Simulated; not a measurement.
# Zn2Na2Sb2, a composed functional: a self-consistent calculation at fixed positions

Program: an electronic-structure code (development build), plane waves with its own PAW datasets. The cell matches entry 7221369 of the Crystallography Open Database, at 1.000 times its volume per atom.

## Input

Lengths are in Å, energies in eV and positions fractional. Keys for the starting density, mixing and convergence are left out.

```yaml
crystal:
  lattice:
    - [4.439379, 0.0, 0.0]
    - [0.0, 4.439379, 0.0]
    - [0.0, 0.0, 7.488953]
  atoms:
    - { symbol: Zn, position: [0.75, 0.25, 0.5] }
    - { symbol: Zn, position: [0.25, 0.75, 0.5] }
    - { symbol: Na, position: [0.25, 0.25, 0.153] }
    - { symbol: Na, position: [0.75, 0.75, 0.847] }
    - { symbol: Sb, position: [0.25, 0.25, 0.721] }
    - { symbol: Sb, position: [0.75, 0.75, 0.279] }
kpoints:
  mp_grid: { grid: [2, 2, 1], shift: [0, 0, 0] }
magnetization:
  spin_polarized: false
scf:
  occupations: { method: fermi_dirac, width: 0.045 }
hamiltonian:
  pseudopotentials: { kind: paw }
  xc:
    exchange: pbe
    correlation: pbe
    exx: { coeff: 0.495, omega: 0.326 }
basis:
  ecutwfc: 420
```

## Result

The hybrid ran on the mesh above. Its free energy and density were then corrected to a 4×4×3 mesh, by adding the change that a PBE run showed between the two meshes.

- Free energy: -22599.6282 eV per cell, -3766.6047 eV per atom (its zero depends on the PAW datasets)
- Valence electrons: 72
- k-points at the start of the run: 3
- Spin: not polarised

Electrons near each atom are the smooth valence density's integral over a sphere (radii in Å: Zn 1.40, Na 1.40, Sb 1.40). The spheres may overlap, only waves up to 11 Å⁻¹ are summed, and the values aren't ionic charges.

| Atom | Electrons |
|---|---|
| Zn 1 | 11.04 |
| Zn 2 | 11.04 |
| Na 3 | 8.23 |
| Na 4 | 8.23 |
| Sb 5 | 13.26 |
| Sb 6 | 13.26 |

Long-wave Fourier components of the smooth valence density, as its integral over the cell times exp(-iG·r), in electrons:

| h k l | d, Å | Re | Im |
|---|---|---|---|
| 0 0 1 | 7.489 | -17.7 | 0.00 |
| 0 1 1 | 3.819 | 9.17 | 0.00 |
| 0 1 -1 | 3.819 | -9.17 | 0.00 |
| 1 0 1 | 3.819 | 9.17 | 0.00 |
| 1 0 -1 | 3.819 | -9.17 | 0.00 |
| 0 0 2 | 3.744 | -6.03 | 0.00 |
| 1 1 0 | 3.139 | -14.8 | 0.00 |
| 1 -1 0 | 3.139 | 14.8 | 0.00 |
| 1 1 1 | 2.895 | -20.9 | 0.00 |
| 1 1 -1 | 2.895 | -20.9 | 0.00 |
| 1 -1 1 | 2.895 | 20.9 | 0.00 |
| 1 -1 -1 | 2.895 | 20.9 | 0.00 |
| 0 1 2 | 2.862 | -18.4 | 0.00 |
| 0 1 -2 | 2.862 | 18.4 | 0.00 |

This state isn't known to be the ground state.
